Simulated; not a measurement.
# Cd2N4Br4, a composed functional: a self-consistent calculation at fixed positions

Program: an electronic-structure code (development build), plane waves with its own PAW datasets. The cell is strained, with displaced atoms. It was generated, and needn't be a real material.

## Input

Lengths are in Å, energies in eV and positions fractional. Keys for the starting density, mixing and convergence are left out.

```yaml
crystal:
  lattice:
    - [4.297505, 4.288806, 0.031831]
    - [4.281908, -4.30396, -4.145941]
    - [-4.305528, 4.266077, -4.131177]
  atoms:
    - { symbol: Cd, position: [0.994351, 0.013737, 0.998724] }
    - { symbol: Cd, position: [0.000413, 0.486045, 0.505456] }
    - { symbol: "N", position: [0.238744, 0.897569, 0.117342] }
    - { symbol: "N", position: [0.243351, 0.37726, 0.617243] }
    - { symbol: "N", position: [0.760915, 0.621857, 0.397274] }
    - { symbol: "N", position: [0.738302, 0.134056, 0.872249] }
    - { symbol: Br, position: [0.214269, 0.372073, 0.168313] }
    - { symbol: Br, position: [0.23803, 0.884066, 0.643084] }
    - { symbol: Br, position: [0.749648, 0.159343, 0.382555] }
    - { symbol: Br, position: [0.773049, 0.598537, 0.874818] }
kpoints:
  mp_grid: { grid: [3, 3, 3], shift: [0.0, 0.0, 0.5] }
magnetization:
  spin_polarized: false
scf:
  occupations: { method: fermi_dirac }
  lower_state_search: "off"
hamiltonian:
  pseudopotentials: { kind: paw }
  xc:
    exchange: { pbe: { weight: 1.0, kappa: 0.699, mu: 0.1733 } }
    correlation: pbe
basis:
  ecutwfc: 420
```

## Result

- Free energy: -28957.9294 eV per cell, -2895.7929 eV per atom (its zero depends on the PAW datasets)
- Energy extrapolated to zero smearing: -28957.4698 eV per cell
- Valence electrons: 88
- k-points at the start of the run: 14
- Spin: not polarised

Electrons near each atom are the smooth valence density's integral over a sphere (radii in Å: Cd 1.40, N 1.02, Br 1.40). The spheres may overlap, only waves up to 11 Å⁻¹ are summed, and the values aren't ionic charges.

| Atom | Electrons |
|---|---|
| Cd 1 | 18.81 |
| Cd 2 | 18.98 |
| N 3 | 4.21 |
| N 4 | 4.25 |
| N 5 | 4.20 |
| N 6 | 4.16 |
| Br 7 | 5.91 |
| Br 8 | 5.83 |
| Br 9 | 5.87 |
| Br 10 | 5.82 |

Long-wave Fourier components of the smooth valence density, as its integral over the cell times exp(-iG·r), in electrons:

| h k l | d, Å | Re | Im |
|---|---|---|---|
| 0 1 0 | 6.845 | -1.17 | -5.69 |
| 0 0 1 | 6.829 | -1.45 | 1.01 |
| 1 0 0 | 6.071 | 38.3 | 0.68 |
| 0 1 -1 | 6.066 | 38.6 | 0.60 |
| 1 0 -1 | 4.560 | 1.37 | 0.62 |
| 1 -1 0 | 4.559 | -2.26 | 0.94 |
| 1 1 0 | 4.525 | -0.34 | -4.02 |
| 1 0 1 | 4.516 | -0.48 | 0.72 |
| 1 1 -1 | 4.296 | 30.8 | -1.40 |
| 1 -1 1 | 4.287 | 33.5 | -1.86 |
| 0 1 1 | 4.138 | 30.3 | 1.02 |
| 0 2 -1 | 3.637 | 1.18 | -7.34 |
| 0 1 -2 | 3.630 | -0.77 | -0.57 |
| 1 -1 -1 | 3.436 | 26.1 | 0.64 |

This state isn't known to be the ground state.
